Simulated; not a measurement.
# TiS2Li, a composed functional: a self-consistent calculation at fixed positions

Program: an electronic-structure code (development build), plane waves with its own PAW datasets. The cell is strained, with displaced atoms. It was generated, and needn't be a real material.

## Input

Lengths are in Å, energies in eV and positions fractional. Keys for the starting density, mixing and convergence are left out.

```yaml
crystal:
  lattice:
    - [1.668289, 2.819145, -0.060086]
    - [-1.765782, 2.875432, -0.003081]
    - [-0.101979, -0.065241, 6.360195]
  atoms:
    - { symbol: Ti, position: [0.953328, 0.995175, 0.994063], spin: 1.0 }
    - { symbol: S, position: [0.359423, 0.354319, 0.236415] }
    - { symbol: S, position: [0.651324, 0.676372, 0.762852] }
    - { symbol: Li, position: [0.016772, 0.97874, 0.493323] }
kpoints:
  mp_grid: { grid: [6, 6, 3], shift: [0, 0, 0] }
magnetization:
  spin_polarized: true
scf:
  occupations: { method: fermi_dirac }
hamiltonian:
  pseudopotentials: { kind: paw }
  xc: { preset: r2scan0, exx: 0.147 }
basis:
  ecutwfc: 500
```

## Result

- Free energy: -4526.2554 eV per cell, -1131.5639 eV per atom (its zero depends on the PAW datasets)
- Energy extrapolated to zero smearing: -4526.2544 eV per cell
- Valence electrons: 27
- k-points at the start of the run: 56
- Spin: collinear
- Total spin moment of the cell: about 1.0 μB

Electrons near each atom are the smooth valence density's integral over a sphere (radii in Å: Ti 1.40, S 1.32, Li 1.40). The spheres may overlap, only waves up to 11 Å⁻¹ are summed, and the values aren't ionic charges. The spin moments are the program's own, from other spheres that don't overlap.

| Atom | Electrons | Spin moment, μB |
|---|---|---|
| Ti 1 | 11.09 | 0.70 |
| S 2 | 5.53 | 0.00 |
| S 3 | 5.57 | 0.00 |
| Li 4 | 2.83 | 0.01 |

Long-wave Fourier components of the smooth valence density, as its integral over the cell times exp(-iG·r), in electrons:

| h k l | d, Å | Re | Im |
|---|---|---|---|
| 0 0 1 | 6.356 | 8.72 | 0.27 |
| 0 0 2 | 3.178 | 3.57 | 0.71 |
| 0 1 0 | 2.984 | 6.21 | 0.75 |
| 1 0 0 | 2.895 | 5.50 | 1.96 |
| 1 1 0 | 2.846 | 6.71 | 2.51 |
| 0 1 1 | 2.719 | 0.92 | 0.53 |
| 0 1 -1 | 2.683 | 8.29 | -0.55 |
| 1 0 -1 | 2.675 | 7.81 | 1.82 |
| 1 1 -1 | 2.619 | 0.61 | 2.42 |
| 1 0 1 | 2.597 | 1.03 | 2.35 |
| 1 1 1 | 2.576 | 7.74 | 1.67 |
| 0 1 2 | 2.194 | 7.60 | 0.82 |
| 1 0 -2 | 2.183 | 8.48 | 0.75 |
| 0 1 -2 | 2.157 | 8.34 | -0.33 |

This state isn't known to be the ground state. A hybrid can settle in a wrong state on a partly filled d or f shell, so these values are doubtful.
